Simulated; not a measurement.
# O4Sc2Ba2, PBE: a self-consistent calculation at fixed positions

Program: an electronic-structure code (development build), plane waves with its own PAW datasets. The cell is a known structure type with other elements put in, then strained and with its atoms displaced. It was generated, and needn't be a real material.

## Input

Lengths are in Å, energies in eV and positions fractional. Keys for the starting density, mixing and convergence are left out.

```yaml
crystal:
  lattice:
    - [3.234421, 0.006787, -0.007931]
    - [-1.611333, 2.81552, 0.016371]
    - [-0.031192, 0.056336, 13.040139]
  atoms:
    - { symbol: O, position: [0.331282, 0.666981, 0.083077] }
    - { symbol: O, position: [0.661965, 0.343822, 0.585749] }
    - { symbol: O, position: [0.320638, 0.665389, 0.411575] }
    - { symbol: O, position: [0.660541, 0.319925, 0.919042] }
    - { symbol: Sc, position: [0.003374, 0.994248, 0.000957] }
    - { symbol: Sc, position: [0.001591, 0.010156, 0.496242] }
    - { symbol: Ba, position: [0.659233, 0.334585, 0.246191] }
    - { symbol: Ba, position: [0.304809, 0.643592, 0.752492] }
kpoints:
  mp_grid: { grid: [6, 6, 2], shift: [0.0, 0.0, 0.5] }
magnetization:
  spin_polarized: false
scf:
  occupations: { method: fermi_dirac }
  lower_state_search: "off"
hamiltonian:
  pseudopotentials: { kind: paw }
  xc: pbe
basis:
  ecutwfc: 420
```

## Result

- Free energy: -18451.5565 eV per cell, -2306.4446 eV per atom (its zero depends on the PAW datasets)
- Energy extrapolated to zero smearing: -18451.5022 eV per cell
- Valence electrons: 66
- k-points at the start of the run: 36
- Spin: not polarised

Electrons near each atom are the smooth valence density's integral over a sphere (radii in Å: O 0.95, Sc 1.40, Ba 1.40). The spheres may overlap, only waves up to 11 Å⁻¹ are summed, and the values aren't ionic charges.

| Atom | Electrons |
|---|---|
| O 1 | 5.69 |
| O 2 | 5.66 |
| O 3 | 5.68 |
| O 4 | 5.69 |
| Sc 5 | 9.98 |
| Sc 6 | 9.86 |
| Ba 7 | 7.62 |
| Ba 8 | 7.61 |

Long-wave Fourier components of the smooth valence density, as its integral over the cell times exp(-iG·r), in electrons:

| h k l | d, Å | Re | Im |
|---|---|---|---|
| 0 0 1 | 13.040 | 0.57 | -0.47 |
| 0 0 2 | 6.520 | 14.6 | 0.21 |
| 0 0 3 | 4.346 | 0.35 | -0.69 |
| 0 0 4 | 3.260 | 11.6 | 0.53 |
| 0 1 0 | 2.819 | -0.08 | -0.43 |
| 1 0 0 | 2.811 | 0.72 | -0.82 |
| 1 -1 0 | 2.800 | 0.18 | -0.44 |
| 0 1 1 | 2.760 | 3.28 | -0.08 |
| 0 1 -1 | 2.750 | -2.47 | 0.70 |
| 1 0 1 | 2.748 | -2.90 | 0.17 |
| 1 0 -1 | 2.747 | 2.18 | -0.10 |
| 1 -1 -1 | 2.743 | -2.99 | -0.24 |
| 1 -1 1 | 2.733 | 2.20 | -0.37 |
| 0 0 5 | 2.608 | 1.18 | -0.27 |

This state isn't known to be the ground state.
